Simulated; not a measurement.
# Mg6Au2, r2SCAN: a self-consistent calculation at fixed positions

Program: an electronic-structure code (development build), plane waves with its own PAW datasets. The cell is a known structure type with other elements put in, at an estimated volume. It was generated, and needn't be a real material.

## Input

Lengths are in Å, energies in eV and positions fractional. Keys for the starting density, mixing and convergence are left out.

```yaml
crystal:
  lattice:
    - [5.195816, 0.0, 0.0]
    - [0.0, 5.195816, 0.0]
    - [0.0, 0.0, 5.195816]
  atoms:
    - { symbol: Mg, position: [0.25, 0.0, 0.5] }
    - { symbol: Mg, position: [0.5, 0.75, 0.0] }
    - { symbol: Mg, position: [0.75, 0.0, 0.5] }
    - { symbol: Mg, position: [0.5, 0.25, 0.0] }
    - { symbol: Mg, position: [0.0, 0.5, 0.75] }
    - { symbol: Mg, position: [0.0, 0.5, 0.25] }
    - { symbol: Au, position: [0.0, 0.0, 0.0] }
    - { symbol: Au, position: [0.5, 0.5, 0.5] }
kpoints:
  mp_grid: { grid: [4, 4, 4], shift: [0.0, 0.0, 0.0] }
magnetization:
  spin_polarized: false
scf:
  occupations: { method: tetrahedron }
  lower_state_search: "off"
hamiltonian:
  pseudopotentials: { kind: paw }
  xc: r2scan
basis:
  ecutwfc: 500
```

## Result

- Free energy: -37887.7191 eV per cell, -4735.9649 eV per atom (its zero depends on the PAW datasets)
- Valence electrons: 98
- k-points at the start of the run: 10
- Spin: not polarised

Electrons near each atom are the smooth valence density's integral over a sphere (radii in Å: Mg 1.40, Au 1.40). The spheres may overlap, only waves up to 11 Å⁻¹ are summed, and the values aren't ionic charges.

| Atom | Electrons |
|---|---|
| Mg 1 | 9.11 |
| Mg 2 | 9.11 |
| Mg 3 | 9.11 |
| Mg 4 | 9.11 |
| Mg 5 | 9.11 |
| Mg 6 | 9.11 |
| Au 7 | 17.93 |
| Au 8 | 17.93 |

Long-wave Fourier components of the smooth valence density, as its integral over the cell times exp(-iG·r), in electrons:

| h k l | d, Å | Re | Im |
|---|---|---|---|
| 0 1 1 | 3.674 | 11.9 | 0.00 |
| 0 1 -1 | 3.674 | 11.9 | 0.00 |
| 1 0 1 | 3.674 | 11.9 | 0.00 |
| 1 0 -1 | 3.674 | 11.9 | 0.00 |
| 1 1 0 | 3.674 | 11.9 | 0.00 |
| 1 -1 0 | 3.674 | 11.9 | 0.00 |
| 0 0 2 | 2.598 | 33.3 | 0.00 |
| 0 2 0 | 2.598 | 33.3 | 0.00 |
| 2 0 0 | 2.598 | 33.3 | 0.00 |
| 0 1 2 | 2.324 | 25.0 | 0.00 |
| 0 1 -2 | 2.324 | 25.0 | 0.00 |
| 0 2 1 | 2.324 | -25.0 | 0.00 |
| 0 2 -1 | 2.324 | -25.0 | 0.00 |
| 1 0 2 | 2.324 | -25.0 | 0.00 |

This state isn't known to be the ground state.
